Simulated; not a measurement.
# GeSe3Au2, r2SCAN: a self-consistent calculation at fixed positions

Program: an electronic-structure code (development build), plane waves with its own PAW datasets. The system is an isolated atom, molecule or cluster in a periodic box.

## Input

Lengths are in Å, energies in eV and positions fractional. Keys for the starting density, mixing and convergence are left out.

```yaml
crystal:
  lattice:
    - [15.583489, 0.0, 0.0]
    - [0.0, 15.583489, 0.0]
    - [0.0, 0.0, 15.583489]
  atoms:
    - { symbol: Ge, position: [0.5, 0.5, 0.5] }
    - { symbol: Se, position: [0.409862575, 0.409862575, 0.586363198] }
    - { symbol: Au, position: [0.31972515, 0.5, 0.672726396] }
    - { symbol: Au, position: [0.31972515, 0.31972515, 0.5] }
    - { symbol: Se, position: [0.409862575, 0.229587724, 0.413636802] }
    - { symbol: Se, position: [0.229587724, 0.409862575, 0.413636802] }
kpoints:
  mp_grid: { grid: [1, 1, 1], shift: [0.0, 0.0, 0.0] }
magnetization:
  spin_polarized: false
scf:
  occupations: { method: fermi_dirac, width: 0.0635 }
  lower_state_search: "off"
hamiltonian:
  pseudopotentials: { kind: paw }
  xc: r2scan
total_charge: -1
basis:
  ecutwfc: 500
```

## Result

- Free energy: -47060.0274 eV per cell, -7843.3379 eV per atom (its zero depends on the PAW datasets)
- Energy extrapolated to zero smearing: -47059.9361 eV per cell
- Valence electrons: 101
- k-points at the start of the run: 1
- Spin: not polarised

Electrons near each atom are the smooth valence density's integral over a sphere (radii in Å: Ge 1.40, Se 1.40, Au 1.40). The spheres may overlap, only waves up to 11 Å⁻¹ are summed, and the values aren't ionic charges.

| Atom | Electrons |
|---|---|
| Ge 1 | 12.51 |
| Se 2 | 15.15 |
| Au 3 | 17.76 |
| Au 4 | 17.93 |
| Se 5 | 14.85 |
| Se 6 | 14.85 |

Long-wave Fourier components of the smooth valence density, as its integral over the cell times exp(-iG·r), in electrons:

| h k l | d, Å | Re | Im |
|---|---|---|---|
| 0 0 1 | 15.584 | -82.0 | 8.19 |
| 0 1 0 | 15.584 | -65.2 | -49.9 |
| 1 0 0 | 15.584 | -54.4 | -66.9 |
| 0 1 1 | 11.019 | 42.4 | 27.0 |
| 0 1 -1 | 11.019 | 58.7 | 61.5 |
| 1 0 1 | 11.019 | 52.2 | 44.1 |
| 1 0 -1 | 11.019 | 39.1 | 59.8 |
| 1 1 0 | 11.019 | -3.96 | 68.8 |
| 1 -1 0 | 11.019 | 68.3 | 16.6 |
| 1 1 1 | 8.997 | -3.24 | -33.0 |
| 1 1 -1 | 8.997 | 15.4 | -73.8 |
| 1 -1 1 | 8.997 | -73.3 | 0.25 |
| 1 -1 -1 | 8.997 | -44.4 | -15.4 |
| 0 0 2 | 7.792 | 41.6 | -0.95 |

This state isn't known to be the ground state.
